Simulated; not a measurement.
# I2GaSeS4, a composed functional: a self-consistent calculation at fixed positions

Program: an electronic-structure code (development build), plane waves with its own PAW datasets. The cell is a known structure type with other elements put in, at an estimated volume. It was generated, and needn't be a real material.

## Input

Lengths are in Å, energies in eV and positions fractional. Keys for the starting density, mixing and convergence are left out.

```yaml
crystal:
  lattice:
    - [0.0, 6.063377, 0.0]
    - [6.063377, 0.0, 0.0]
    - [3.031688, 3.031688, -5.985416]
  atoms:
    - { symbol: I, position: [0.75, 0.25, 0.5] }
    - { symbol: I, position: [0.25, 0.75, 0.5] }
    - { symbol: Ga, position: [0.0, 0.0, 0.0] }
    - { symbol: Se, position: [0.5, 0.5, 0.0] }
    - { symbol: S, position: [0.62745, 0.62745, 0.25288] }
    - { symbol: S, position: [0.37255, 0.88033, 0.74712] }
    - { symbol: S, position: [0.11967, 0.11967, 0.25288] }
    - { symbol: S, position: [0.88033, 0.37255, 0.74712] }
kpoints:
  mp_grid: { grid: [4, 4, 3], shift: [0.0, 0.0, 0.0] }
magnetization:
  spin_polarized: false
scf:
  occupations: { method: fermi_dirac }
  lower_state_search: "off"
hamiltonian:
  pseudopotentials: { kind: paw }
  xc: { exchange: { rpw86: 0.82, pbe: 0.18 }, correlation: pbesol }
basis:
  ecutwfc: 420
```

## Result

- Free energy: -28108.3651 eV per cell, -3513.5456 eV per atom (its zero depends on the PAW datasets)
- Energy extrapolated to zero smearing: -28108.2337 eV per cell
- Valence electrons: 87
- k-points at the start of the run: 17
- Spin: not polarised

Electrons near each atom are the smooth valence density's integral over a sphere (radii in Å: I 1.40, Ga 1.40, Se 1.40, S 1.32). The spheres may overlap, only waves up to 11 Å⁻¹ are summed, and the values aren't ionic charges.

| Atom | Electrons |
|---|---|
| I 1 | 15.05 |
| I 2 | 15.05 |
| Ga 3 | 11.75 |
| Se 4 | 14.70 |
| S 5 | 5.21 |
| S 6 | 5.21 |
| S 7 | 5.21 |
| S 8 | 5.21 |

Long-wave Fourier components of the smooth valence density, as its integral over the cell times exp(-iG·r), in electrons:

| h k l | d, Å | Re | Im |
|---|---|---|---|
| 0 0 1 | 5.985 | -3.53 | 0.00 |
| 0 1 0 | 5.409 | -2.31 | 0.00 |
| 0 1 1 | 5.409 | -2.31 | 0.00 |
| 1 0 0 | 5.409 | -2.31 | 0.00 |
| 1 0 1 | 5.409 | -2.31 | 0.00 |
| 1 1 1 | 4.287 | -1.97 | 0.00 |
| 1 -1 0 | 4.287 | -1.98 | 0.00 |
| 1 1 0 | 3.486 | 43.9 | -12.9 |
| 1 1 2 | 3.486 | 43.9 | 12.9 |
| 1 -1 1 | 3.486 | 43.9 | -12.9 |
| 1 -1 -1 | 3.486 | 43.9 | 12.9 |
| 0 1 2 | 3.333 | -2.19 | 0.00 |
| 0 1 -1 | 3.333 | -2.19 | 0.00 |
| 1 0 2 | 3.333 | -2.19 | 0.00 |

This state isn't known to be the ground state.
